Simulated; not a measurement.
# Se2PtRb2, a composed functional: a self-consistent calculation at fixed positions

Program: an electronic-structure code (development build), plane waves with its own PAW datasets. The cell is a known structure type with other elements put in, then strained and with its atoms displaced. It was generated, and needn't be a real material.

## Input

Lengths are in Å, energies in eV and positions fractional. Keys for the starting density, mixing and convergence are left out.

```yaml
crystal:
  lattice:
    - [-0.009941, -0.007245, 3.686306]
    - [4.962489, -3.618252, 1.836971]
    - [5.002035, 3.658115, -1.863926]
  atoms:
    - { symbol: Se, position: [0.690788, 0.80311, 0.218522] }
    - { symbol: Se, position: [0.300099, 0.216163, 0.796677] }
    - { symbol: Pt, position: [0.98001, 0.010026, 0.972275] }
    - { symbol: Rb, position: [0.465985, 0.683027, 0.728931] }
    - { symbol: Rb, position: [0.498323, 0.320497, 0.32646] }
kpoints:
  mp_grid: { grid: [6, 3, 3], shift: [0.5, 0.5, 0.0] }
magnetization:
  spin_polarized: false
scf:
  occupations: { method: fermi_dirac }
  lower_state_search: "off"
hamiltonian:
  pseudopotentials: { kind: paw }
  xc: { exchange: { slater: 0.17, rpw86: 0.83 }, correlation: pbesol }
basis:
  ecutwfc: 420
```

## Result

- Free energy: -30071.1142 eV per cell, -6014.2228 eV per atom (its zero depends on the PAW datasets)
- Energy extrapolated to zero smearing: -30071.1138 eV per cell
- Valence electrons: 68
- k-points at the start of the run: 27
- Spin: not polarised

Electrons near each atom are the smooth valence density's integral over a sphere (radii in Å: Se 1.40, Pt 1.40, Rb 1.40). The spheres may overlap, only waves up to 11 Å⁻¹ are summed, and the values aren't ionic charges.

| Atom | Electrons |
|---|---|
| Se 1 | 15.21 |
| Se 2 | 15.48 |
| Pt 3 | 17.31 |
| Rb 4 | 7.49 |
| Rb 5 | 7.47 |

Long-wave Fourier components of the smooth valence density, as the integral over the cell of the density times exp(-iG·r), in electrons:

| h k l | d, Å | Re | Im |
|---|---|---|---|
| 0 0 1 | 5.895 | 18.2 | 3.11 |
| 0 1 0 | 5.850 | 17.4 | -1.37 |
| 0 1 1 | 4.982 | 32.6 | 0.47 |
| 0 1 -1 | 3.635 | 1.07 | -1.04 |
| 1 0 -1 | 3.463 | -9.56 | -1.87 |
| 1 1 0 | 3.451 | -6.63 | 2.05 |
| 1 1 -1 | 3.293 | -0.91 | -3.85 |
| 1 0 0 | 3.282 | -5.15 | 0.23 |
| 0 1 2 | 3.030 | 21.8 | -0.24 |
| 0 2 1 | 3.012 | 24.6 | -2.08 |
| 0 0 2 | 2.947 | -15.2 | 7.71 |
| 0 2 0 | 2.925 | -12.9 | 1.00 |
| 1 0 -2 | 2.758 | 12.6 | 0.27 |
| 1 -1 -1 | 2.743 | 8.34 | 0.83 |

This state isn't known to be the ground state.
